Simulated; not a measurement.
# V2Hf2Li2O8, r2SCAN: a self-consistent calculation at fixed positions

Program: an electronic-structure code (development build), plane waves with its own PAW datasets. The cell is a known structure type with other elements put in, at an estimated volume. It was generated, and needn't be a real material.

## Input

Lengths are in Å, energies in eV and positions fractional. Keys for the starting density, mixing and convergence are left out.

```yaml
crystal:
  lattice:
    - [0.0, 5.948508, 0.0]
    - [5.786741, 0.0, 0.0]
    - [2.893371, 2.974254, -4.479298]
  atoms:
    - { symbol: V, position: [0.637, 0.387, 0.226] }
    - { symbol: V, position: [0.363, 0.613, 0.774] }
    - { symbol: Hf, position: [0.0, 0.0, 0.0] }
    - { symbol: Hf, position: [0.5, 0.0, 0.0] }
    - { symbol: Li, position: [0.0, 0.0, 0.5] }
    - { symbol: Li, position: [0.0, 0.5, 0.5] }
    - { symbol: O, position: [0.285, 0.275, 0.45] }
    - { symbol: O, position: [0.765, 0.275, 0.45] }
    - { symbol: O, position: [0.715, 0.725, 0.55] }
    - { symbol: O, position: [0.235, 0.725, 0.55] }
    - { symbol: O, position: [0.25, 0.23, 0.0] }
    - { symbol: O, position: [0.25, 0.77, 0.0] }
    - { symbol: O, position: [0.75, 0.23, 0.0] }
    - { symbol: O, position: [0.75, 0.77, 0.0] }
kpoints:
  mp_grid: { grid: [4, 4, 4], shift: [0.0, 0.0, 0.5] }
magnetization:
  spin_polarized: false
scf:
  occupations: { method: fermi_dirac }
  lower_state_search: "off"
hamiltonian:
  pseudopotentials: { kind: paw }
  xc: r2scan
basis:
  ecutwfc: 500
```

## Result

- Free energy: -42273.2190 eV per cell, -3019.5156 eV per atom (its zero depends on the PAW datasets)
- Energy extrapolated to zero smearing: -42273.0324 eV per cell
- Valence electrons: 132
- k-points at the start of the run: 17
- Spin: not polarised

Electrons near each atom are the smooth valence density's integral over a sphere (radii in Å: V 1.40, Hf 1.40, Li 1.40, O 0.95). The spheres may overlap, only waves up to 11 Å⁻¹ are summed, and the values aren't ionic charges.

| Atom | Electrons |
|---|---|
| V 1 | 13.86 |
| V 2 | 13.86 |
| Hf 3 | 24.61 |
| Hf 4 | 24.61 |
| Li 5 | 3.17 |
| Li 6 | 3.17 |
| O 7 | 5.74 |
| O 8 | 5.74 |
| O 9 | 5.74 |
| O 10 | 5.74 |
| O 11 | 5.93 |
| O 12 | 5.93 |
| O 13 | 5.93 |
| O 14 | 5.93 |

Long-wave Fourier components of the smooth valence density, as its integral over the cell times exp(-iG·r), in electrons:

| h k l | d, Å | Re | Im |
|---|---|---|---|
| 1 0 0 | 4.955 | -10.5 | 0.00 |
| 1 0 1 | 4.955 | 10.5 | 0.00 |
| 0 1 0 | 4.861 | 26.6 | 0.00 |
| 0 1 1 | 4.861 | 26.6 | 0.00 |
| 0 0 1 | 4.479 | 41.5 | 0.00 |
| 1 1 0 | 3.043 | 16.7 | 0.00 |
| 1 1 2 | 3.043 | -16.7 | 0.00 |
| 1 -1 1 | 3.043 | -16.7 | 0.00 |
| 1 -1 -1 | 3.043 | 16.7 | 0.00 |
| 2 0 1 | 2.974 | 14.2 | 0.00 |
| 0 2 1 | 2.893 | 46.9 | 0.00 |
| 1 0 2 | 2.669 | 15.4 | 0.00 |
| 1 0 -1 | 2.669 | -15.4 | 0.00 |
| 0 1 2 | 2.654 | 49.9 | 0.00 |

This state isn't known to be the ground state.
